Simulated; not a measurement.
# KRh2P2, PBE: a self-consistent calculation at fixed positions

Program: an electronic-structure code (development build), plane waves with its own PAW datasets. The cell is a slab in vacuum. It was generated, and needn't be a real material.

## Input

Lengths are in Å, energies in eV and positions fractional. Keys for the starting density, mixing and convergence are left out.

```yaml
crystal:
  lattice:
    - [6.998911, 0.0, 0.0]
    - [1.061726, 3.72496, 0.0]
    - [0.0, 0.0, 13.228879]
  atoms:
    - { symbol: K, position: [0.929566, 0.050351, 0.13566] }
    - { symbol: Rh, position: [0.455499, 0.787858, 0.063045] }
    - { symbol: Rh, position: [0.387933, 0.316819, 0.205845] }
    - { symbol: P, position: [0.261855, 0.353089, 0.044389] }
    - { symbol: P, position: [0.581396, 0.73473, 0.234095] }
kpoints:
  mp_grid: { grid: [3, 5, 1], shift: [0.0, 0.5, 0.0] }
magnetization:
  spin_polarized: false
scf:
  occupations: { method: fermi_dirac }
  lower_state_search: "off"
hamiltonian:
  pseudopotentials: { kind: paw }
  xc: pbe
basis:
  ecutwfc: 420
```

## Result

- Free energy: -15855.0911 eV per cell, -3171.0182 eV per atom (its zero depends on the PAW datasets)
- Energy extrapolated to zero smearing: -15855.0084 eV per cell
- Valence electrons: 53
- k-points at the start of the run: 8
- Spin: not polarised

Electrons near each atom are the smooth valence density's integral over a sphere (radii in Å: K 1.40, Rh 1.40, P 1.39). The spheres may overlap, only waves up to 11 Å⁻¹ are summed, and the values aren't ionic charges.

| Atom | Electrons |
|---|---|
| K 1 | 7.84 |
| Rh 2 | 16.29 |
| Rh 3 | 16.33 |
| P 4 | 4.71 |
| P 5 | 4.55 |

Long-wave Fourier components of the smooth valence density, as its integral over the cell times exp(-iG·r), in electrons:

| h k l | d, Å | Re | Im |
|---|---|---|---|
| 0 0 1 | 13.229 | 30.5 | -34.8 |
| 1 0 0 | 6.731 | -23.5 | -13.0 |
| 0 0 2 | 6.614 | -3.83 | -29.5 |
| 1 0 1 | 5.999 | -20.3 | 7.02 |
| 1 0 -1 | 5.999 | -4.92 | -22.9 |
| 1 0 2 | 4.718 | -4.58 | 9.87 |
| 1 0 -2 | 4.718 | 7.50 | -9.65 |
| 0 0 3 | 4.410 | -9.44 | -6.53 |
| 0 1 0 | 3.725 | 1.76 | -0.63 |
| 1 1 0 | 3.720 | -0.05 | -0.38 |
| 1 0 3 | 3.688 | -0.84 | 0.23 |
| 1 0 -3 | 3.688 | -1.79 | 0.67 |
| 0 1 1 | 3.586 | -2.08 | 5.12 |
| 0 1 -1 | 3.586 | 9.07 | 4.88 |

This state isn't known to be the ground state.
